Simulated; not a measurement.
# B3LiCa4N6, PBE: a self-consistent calculation at fixed positions

Program: an electronic-structure code (development build), plane waves with its own PAW datasets. The cell is strained, with displaced atoms. It was generated, and needn't be a real material.

## Input

Lengths are in Å, energies in eV and positions fractional. Keys for the starting density, mixing and convergence are left out.

```yaml
crystal:
  lattice:
    - [-3.664094, 3.654425, 3.5203]
    - [3.77747, -3.59353, 3.572782]
    - [3.692082, 3.621518, -3.459405]
  atoms:
    - { symbol: B, position: [0.999642, 0.487113, 0.488271] }
    - { symbol: B, position: [0.494244, 0.000347, 0.497947] }
    - { symbol: B, position: [0.498304, 0.50133, 0.998427] }
    - { symbol: Li, position: [0.997465, 0.99536, 0.998228] }
    - { symbol: Ca, position: [0.497579, 0.495281, 0.497317] }
    - { symbol: Ca, position: [0.502826, 0.997527, 0.000138] }
    - { symbol: Ca, position: [0.995145, 0.997108, 0.498241] }
    - { symbol: Ca, position: [0.005308, 0.503607, 0.009538] }
    - { symbol: "N", position: [0.004734, 0.313478, 0.31377] }
    - { symbol: "N", position: [0.313412, 0.005372, 0.315558] }
    - { symbol: "N", position: [0.001817, 0.688218, 0.683237] }
    - { symbol: "N", position: [0.692077, 0.003098, 0.687827] }
    - { symbol: "N", position: [0.314319, 0.314558, 0.997737] }
    - { symbol: "N", position: [0.679554, 0.687946, 0.003371] }
kpoints:
  mp_grid: { grid: [4, 4, 4], shift: [0.5, 0.5, 0.0] }
magnetization:
  spin_polarized: false
scf:
  occupations: { method: fermi_dirac }
  lower_state_search: "off"
hamiltonian:
  pseudopotentials: { kind: paw }
  xc: pbe
basis:
  ecutwfc: 420
```

## Result

- Free energy: -10259.1821 eV per cell, -732.7987 eV per atom (its zero depends on the PAW datasets)
- Energy extrapolated to zero smearing: -10259.1821 eV per cell
- Valence electrons: 82
- k-points at the start of the run: 32
- Spin: not polarised

Electrons near each atom are the smooth valence density's integral over a sphere (radii in Å: B 1.15, Li 1.40, Ca 1.40, N 1.02). The spheres may overlap, only waves up to 11 Å⁻¹ are summed, and the values aren't ionic charges.

| Atom | Electrons |
|---|---|
| B 1 | 4.09 |
| B 2 | 4.23 |
| B 3 | 4.75 |
| Li 4 | 2.95 |
| Ca 5 | 8.43 |
| Ca 6 | 8.44 |
| Ca 7 | 8.46 |
| Ca 8 | 8.43 |
| N 9 | 5.12 |
| N 10 | 5.08 |
| N 11 | 4.91 |
| N 12 | 4.99 |
| N 13 | 5.11 |
| N 14 | 5.15 |

Long-wave Fourier components of the smooth valence density, as its integral over the cell times exp(-iG·r), in electrons:

| h k l | d, Å | Re | Im |
|---|---|---|---|
| 0 0 1 | 5.229 | 2.25 | -0.83 |
| 0 1 0 | 5.223 | 2.42 | -0.06 |
| 1 -1 0 | 5.192 | 2.74 | 0.69 |
| 1 0 0 | 5.121 | 2.27 | -0.26 |
| 1 0 -1 | 5.063 | 1.95 | 0.32 |
| 0 1 -1 | 5.035 | 2.22 | -0.06 |
| 1 -1 -1 | 3.733 | -8.52 | 0.43 |
| 1 -1 1 | 3.638 | -8.56 | 0.78 |
| 1 1 -1 | 3.545 | -8.23 | -0.95 |
| 0 1 1 | 3.057 | -10.1 | 1.04 |
| 1 -2 0 | 3.024 | -9.75 | 0.02 |
| 1 0 1 | 3.010 | -10.3 | -0.38 |
| 1 1 0 | 2.982 | -9.69 | 0.88 |
| 2 -1 -1 | 2.978 | -10.1 | -0.92 |

This state isn't known to be the ground state.
